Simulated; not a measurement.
# K8P6, PBEsol: a self-consistent calculation at fixed positions

Program: an electronic-structure code (development build), plane waves with its own PAW datasets. The cell is strained, with displaced atoms. It was generated, and needn't be a real material.

## Input

Lengths are in Å, energies in eV and positions fractional. Keys for the starting density, mixing and convergence are left out.

```yaml
crystal:
  lattice:
    - [4.945905, 0.003613, 0.033169]
    - [2.468946, -5.510318, 0.01781]
    - [-0.097148, 0.003238, -14.389994]
  atoms:
    - { symbol: K, position: [0.459285, 0.053131, 0.753784] }
    - { symbol: K, position: [0.474971, 0.975781, 0.255155] }
    - { symbol: K, position: [0.165649, 0.603326, 0.60027] }
    - { symbol: K, position: [0.814761, 0.378514, 0.104665] }
    - { symbol: K, position: [0.835121, 0.363106, 0.385676] }
    - { symbol: K, position: [0.202046, 0.601308, 0.888735] }
    - { symbol: P, position: [0.881333, 0.20649, 0.873518] }
    - { symbol: P, position: [0.123886, 0.750894, 0.376921] }
    - { symbol: P, position: [0.092358, 0.7894, 0.116415] }
    - { symbol: P, position: [0.879873, 0.243727, 0.618494] }
    - { symbol: K, position: [0.529066, 0.938304, 0.50772] }
    - { symbol: K, position: [0.50502, 0.016991, 0.990065] }
    - { symbol: P, position: [0.800306, 0.415741, 0.747818] }
    - { symbol: P, position: [0.236972, 0.56054, 0.247596] }
kpoints:
  mp_grid: { grid: [4, 3, 2], shift: [0.5, 0.0, 0.5] }
magnetization:
  spin_polarized: false
scf:
  occupations: { method: fermi_dirac }
  lower_state_search: "off"
hamiltonian:
  pseudopotentials: { kind: paw }
  xc: pbesol
basis:
  ecutwfc: 420
```

## Result

- Free energy: -16573.5285 eV per cell, -1183.8235 eV per atom (its zero depends on the PAW datasets)
- Energy extrapolated to zero smearing: -16573.4655 eV per cell
- Valence electrons: 102
- k-points at the start of the run: 12
- Spin: not polarised

Electrons near each atom are the smooth valence density's integral over a sphere (radii in Å: K 1.40, P 1.39). The spheres may overlap, only waves up to 11 Å⁻¹ are summed, and the values aren't ionic charges.

| Atom | Electrons |
|---|---|
| K 1 | 7.91 |
| K 2 | 7.88 |
| K 3 | 7.88 |
| K 4 | 7.86 |
| K 5 | 7.87 |
| K 6 | 7.87 |
| P 7 | 4.56 |
| P 8 | 4.55 |
| P 9 | 4.39 |
| P 10 | 4.59 |
| K 11 | 7.86 |
| K 12 | 7.87 |
| P 13 | 4.80 |
| P 14 | 4.62 |

Long-wave Fourier components of the smooth valence density, as its integral over the cell times exp(-iG·r), in electrons:

| h k l | d, Å | Re | Im |
|---|---|---|---|
| 0 0 1 | 14.389 | -0.12 | 0.75 |
| 0 0 2 | 7.194 | -1.00 | 1.33 |
| 0 1 0 | 5.512 | 1.72 | -1.57 |
| 0 1 -1 | 5.148 | -3.51 | -3.34 |
| 0 1 1 | 5.147 | 6.14 | -3.23 |
| 0 0 3 | 4.796 | -0.18 | 2.38 |
| 1 0 0 | 4.515 | -3.37 | -1.31 |
| 1 1 0 | 4.510 | -6.82 | -1.14 |
| 0 1 -2 | 4.377 | 0.51 | 2.46 |
| 0 1 2 | 4.375 | 1.71 | 4.82 |
| 1 0 -1 | 4.323 | -4.83 | -0.02 |
| 1 1 -1 | 4.319 | 7.94 | 3.97 |
| 1 0 1 | 4.293 | 2.11 | -1.08 |
| 1 1 1 | 4.288 | -4.78 | 0.28 |

This state isn't known to be the ground state.
